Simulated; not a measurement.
# As2Mn2Rb2, r2SCANh: a self-consistent calculation at fixed positions

Program: an electronic-structure code (development build), plane waves with its own PAW datasets. The cell matches entry 1521904 of the Crystallography Open Database, at 1.049 times its volume per atom.

## Input

Lengths are in Å, energies in eV and positions fractional. Keys for the starting density, mixing and convergence are left out.

```yaml
crystal:
  lattice:
    - [4.47095678, 0.0, 0.0]
    - [0.0, 4.47095678, 0.0]
    - [0.0, 0.0, 8.19404442]
  atoms:
    - { symbol: As, position: [0.0, 0.5, 0.1884] }
    - { symbol: As, position: [0.5, 0.0, 0.8116] }
    - { symbol: Mn, position: [0.0, 0.0, 0.0], spin: 4.5 }
    - { symbol: Mn, position: [0.5, 0.5, 0.0], spin: -4.5 }
    - { symbol: Rb, position: [0.0, 0.5, 0.6434] }
    - { symbol: Rb, position: [0.5, 0.0, 0.3566] }
kpoints:
  mp_grid: { grid: [4, 4, 3], shift: [0, 0, 0] }
magnetization:
  spin_polarized: true
scf:
  occupations: { method: fermi_dirac, width: 0.0363 }
hamiltonian:
  pseudopotentials: { kind: paw }
  xc: r2scanh
basis:
  ecutwfc: 500
```

## Result

- Free energy: -24095.2017 eV per cell, -4015.8669 eV per atom (its zero depends on the PAW datasets)
- Energy extrapolated to zero smearing: -24095.2017 eV per cell
- Valence electrons: 78
- k-points at the start of the run: 12
- Spin: collinear
- Total spin moment of the cell: about 0.0 μB

Electrons near each atom are the smooth valence density's integral over a sphere (radii in Å: As 1.40, Mn 1.40, Rb 1.40). The spheres may overlap, only waves up to 11 Å⁻¹ are summed, and the values aren't ionic charges. The spin moments are the program's own, from other spheres that don't overlap.

| Atom | Electrons | Spin moment, μB |
|---|---|---|
| As 1 | 14.16 | 0.00 |
| As 2 | 14.16 | 0.00 |
| Mn 3 | 13.90 | 4.39 |
| Mn 4 | 13.90 | -4.39 |
| Rb 5 | 7.48 | 0.00 |
| Rb 6 | 7.48 | 0.00 |

Long-wave Fourier components of the smooth valence density, as the integral over the cell of the density times exp(-iG·r), in electrons:

| h k l | d, Å | Re | Im |
|---|---|---|---|
| 0 0 1 | 8.194 | 29.2 | 0.00 |
| 0 0 2 | 4.097 | 3.92 | 0.00 |
| 0 1 1 | 3.925 | 0.00 | 13.3 |
| 0 1 -1 | 3.925 | 0.00 | -13.3 |
| 1 0 1 | 3.925 | 0.00 | -13.3 |
| 1 0 -1 | 3.925 | 0.00 | 13.3 |
| 1 1 0 | 3.161 | -8.68 | 0.00 |
| 1 -1 0 | 3.161 | -8.68 | 0.00 |
| 0 1 2 | 3.021 | 0.00 | 22.3 |
| 0 1 -2 | 3.021 | 0.00 | -22.3 |
| 1 0 2 | 3.021 | 0.00 | -22.3 |
| 1 0 -2 | 3.021 | 0.00 | 22.3 |
| 1 1 1 | 2.950 | 18.0 | 0.00 |
| 1 1 -1 | 2.950 | 18.0 | 0.00 |

This state isn't known to be the ground state.
